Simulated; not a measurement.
# BeF4, PBE: a self-consistent calculation at fixed positions

Program: an electronic-structure code (development build), plane waves with its own PAW datasets. The system is an isolated atom, molecule or cluster in a periodic box.

## Input

Lengths are in Å, energies in eV and positions fractional. Keys for the starting density, mixing and convergence are left out.

```yaml
crystal:
  lattice:
    - [8.772459, 0.0, 0.0]
    - [0.0, 8.772459, 0.0]
    - [0.0, 0.0, 8.772459]
  atoms:
    - { symbol: Be, position: [0.5, 0.5, 0.5] }
    - { symbol: F, position: [0.598096055, 0.598096055, 0.598096055] }
    - { symbol: F, position: [0.598096055, 0.401903945, 0.401903945] }
    - { symbol: F, position: [0.401903945, 0.598096055, 0.401903945] }
    - { symbol: F, position: [0.401903945, 0.401903945, 0.598096055] }
kpoints:
  mp_grid: { grid: [1, 1, 1], shift: [0.0, 0.0, 0.0] }
magnetization:
  spin_polarized: false
scf:
  occupations: { method: fermi_dirac }
  lower_state_search: "off"
hamiltonian:
  pseudopotentials: { kind: paw }
  xc: pbe
basis:
  ecutwfc: 420
```

## Result

- Free energy: -3322.3137 eV per cell, -664.4627 eV per atom (its zero depends on the PAW datasets)
- Energy extrapolated to zero smearing: -3322.1130 eV per cell
- Valence electrons: 30
- k-points at the start of the run: 1
- Spin: not polarised

Electrons near each atom are the smooth valence density's integral over a sphere (radii in Å: Be 1.31, F 0.96). The spheres may overlap, only waves up to 11 Å⁻¹ are summed, and the values aren't ionic charges.

| Atom | Electrons |
|---|---|
| Be 1 | 7.14 |
| F 2 | 6.55 |
| F 3 | 6.55 |
| F 4 | 6.55 |
| F 5 | 6.55 |

Long-wave Fourier components of the smooth valence density, as its integral over the cell times exp(-iG·r), in electrons:

| h k l | d, Å | Re | Im |
|---|---|---|---|
| 0 0 1 | 8.773 | -23.8 | 0.00 |
| 0 1 0 | 8.773 | -23.8 | 0.00 |
| 1 0 0 | 8.773 | -23.8 | 0.00 |
| 0 1 1 | 6.203 | 18.8 | 0.00 |
| 0 1 -1 | 6.203 | 18.8 | 0.00 |
| 1 0 1 | 6.203 | 18.8 | 0.00 |
| 1 0 -1 | 6.203 | 18.8 | 0.00 |
| 1 1 0 | 6.203 | 18.8 | 0.00 |
| 1 -1 0 | 6.203 | 18.8 | 0.00 |
| 1 1 1 | 5.065 | -15.0 | -4.99 |
| 1 1 -1 | 5.065 | -15.0 | 4.99 |
| 1 -1 1 | 5.065 | -15.0 | 4.99 |
| 1 -1 -1 | 5.065 | -15.0 | -4.99 |
| 0 0 2 | 4.386 | 9.13 | 0.00 |

This state isn't known to be the ground state.
